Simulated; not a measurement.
# Au2PEu2, PBE: a self-consistent calculation at fixed positions

Program: an electronic-structure code (development build), plane waves with its own PAW datasets. The cell is a crystal's, with a point defect. It was generated, and needn't be a real material.

## Input

Lengths are in Å, energies in eV and positions fractional. Keys for the starting density, mixing and convergence are left out.

```yaml
crystal:
  lattice:
    - [2.226827, 3.829731, -0.00265]
    - [-2.159771, 3.791016, -0.009437]
    - [0.012441, -0.012793, 8.065068]
  atoms:
    - { symbol: Au, position: [0.378025, 0.378849, 0.740332] }
    - { symbol: Au, position: [0.65654, 0.674266, 0.259495] }
    - { symbol: P, position: [0.32941, 0.296942, 0.287348] }
    - { symbol: Eu, position: [0.046861, 0.961511, 0.952047] }
    - { symbol: Eu, position: [0.019366, 0.998348, 0.496011] }
kpoints:
  mp_grid: { grid: [5, 5, 3], shift: [0.0, 0.0, 0.5] }
magnetization:
  spin_polarized: false
scf:
  occupations: { method: fermi_dirac }
  lower_state_search: "off"
hamiltonian:
  pseudopotentials: { kind: paw }
  xc: pbe
basis:
  ecutwfc: 420
```

## Result

- Free energy: -44577.2628 eV per cell, -8915.4526 eV per atom (its zero depends on the PAW datasets)
- Energy extrapolated to zero smearing: -44576.3592 eV per cell
- Valence electrons: 77
- k-points at the start of the run: 38
- Spin: not polarised

Electrons near each atom are the smooth valence density's integral over a sphere (radii in Å: Au 1.40, P 1.39, Eu 1.40). The spheres may overlap, only waves up to 11 Å⁻¹ are summed, and the values aren't ionic charges.

| Atom | Electrons |
|---|---|
| Au 1 | 17.85 |
| Au 2 | 17.95 |
| P 3 | 4.57 |
| Eu 4 | 14.69 |
| Eu 5 | 14.73 |

Long-wave Fourier components of the smooth valence density, as its integral over the cell times exp(-iG·r), in electrons:

| h k l | d, Å | Re | Im |
|---|---|---|---|
| 0 0 1 | 8.065 | -3.87 | -0.01 |
| 0 0 2 | 4.032 | -9.44 | 8.70 |
| 1 0 0 | 3.831 | 3.38 | -5.21 |
| 1 1 0 | 3.810 | 14.9 | 1.75 |
| 0 1 0 | 3.773 | 5.33 | 3.10 |
| 1 0 1 | 3.462 | 19.2 | 0.39 |
| 1 0 -1 | 3.459 | -18.4 | -2.97 |
| 1 1 -1 | 3.449 | 23.0 | -11.2 |
| 1 1 1 | 3.441 | -22.3 | 11.6 |
| 0 1 -1 | 3.423 | -17.2 | 2.77 |
| 0 1 1 | 3.412 | 17.8 | 2.63 |
| 1 0 2 | 2.779 | 30.5 | 1.58 |
| 1 0 -2 | 2.776 | 30.1 | -8.89 |
| 1 1 -2 | 2.774 | 19.7 | -7.99 |

This state isn't known to be the ground state.
